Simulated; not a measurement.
# Li2O4Cr2, PBE with spin-orbit coupling: a self-consistent calculation at fixed positions

Program: an electronic-structure code (development build), plane waves with its own PAW datasets. The cell is a known structure type with other elements put in, at an estimated volume. It was generated, and needn't be a real material.

## Input

Lengths are in Å, energies in eV and positions fractional. Keys for the starting density, mixing and convergence are left out.

```yaml
crystal:
  lattice:
    - [2.950348, 0.0, 0.0]
    - [-1.475174, 2.555077, 0.0]
    - [0.0, 0.0, 11.309337]
  atoms:
    - { symbol: Li, position: [0.3333, 0.6667, 0.25] }
    - { symbol: Li, position: [0.6666, 0.3333, 0.75] }
    - { symbol: O, position: [0.3333, 0.6667, 0.0881] }
    - { symbol: O, position: [0.6666, 0.3333, 0.5881] }
    - { symbol: O, position: [0.3333, 0.6667, 0.4119] }
    - { symbol: O, position: [0.6667, 0.3334, 0.9119] }
    - { symbol: Cr, position: [0.0, 0.0, 0.0], spin: 3, spin_axis: [0.0, 0.0, 1.0] }
    - { symbol: Cr, position: [0.0, 0.0, 0.5], spin: 3, spin_axis: [0.0, 0.0, 1.0] }
kpoints:
  mp_grid: { grid: [7, 7, 2], shift: [0.0, 0.0, 0.0] }
magnetization:
  noncollinear: true
  spin_orbit: true
scf:
  occupations: { method: gaussian, width: 0.1997 }
hamiltonian:
  pseudopotentials: { kind: paw_fr }
  xc: pbe
basis:
  ecutwfc: 420
```

## Result

- Free energy: -9439.6671 eV per cell, -1179.9584 eV per atom (its zero depends on the PAW datasets)
- Energy extrapolated to zero smearing: -9439.6671 eV per cell
- Valence electrons: 58
- k-points at the start of the run: 98
- Spin: spinor wavefunctions
- Total spin moment of the cell: about (0.0, 0.0, 6.0) μB

Electrons near each atom are the smooth valence density's integral over a sphere (radii in Å: Li 1.40, O 0.95, Cr 1.40). The spheres may overlap, only waves up to 11 Å⁻¹ are summed, and the values aren't ionic charges. The spin moments are the program's own, under a smooth weight round each atom that overlaps its neighbours', so an atom can show some of a neighbour's spin and they needn't add up to the total.

| Atom | Electrons | Spin moment (x, y, z), μB |
|---|---|---|
| Li 1 | 3.51 | 0.00, 0.00, 0.03 |
| Li 2 | 3.51 | 0.00, 0.00, 0.03 |
| O 3 | 5.77 | 0.00, 0.00, 0.41 |
| O 4 | 5.77 | 0.00, 0.00, 0.41 |
| O 5 | 5.77 | 0.00, 0.00, 0.41 |
| O 6 | 5.77 | 0.00, 0.00, 0.41 |
| Cr 7 | 14.30 | 0.00, 0.00, 2.59 |
| Cr 8 | 14.30 | 0.00, 0.00, 2.59 |

Long-wave Fourier components of the smooth valence density, as the integral over the cell of the density times exp(-iG·r), in electrons:

| h k l | d, Å | Re | Im |
|---|---|---|---|
| 0 0 2 | 5.655 | 29.7 | 0.00 |
| 0 0 4 | 2.827 | 10.6 | 0.00 |
| 0 1 0 | 2.555 | 6.87 | 0.00 |
| 1 0 0 | 2.555 | 6.87 | 0.00 |
| 1 -1 0 | 2.555 | 6.87 | 0.00 |
| 0 1 1 | 2.492 | 10.2 | 0.00 |
| 0 1 -1 | 2.492 | -10.2 | 0.00 |
| 1 0 1 | 2.492 | -10.2 | 0.00 |
| 1 0 -1 | 2.492 | 10.2 | 0.00 |
| 1 -1 1 | 2.492 | 10.2 | 0.00 |
| 1 -1 -1 | 2.492 | -10.2 | 0.00 |
| 0 1 2 | 2.328 | 13.9 | 0.00 |
| 0 1 -2 | 2.328 | 13.9 | 0.00 |
| 1 0 2 | 2.328 | 13.9 | 0.00 |

This state isn't known to be the ground state.
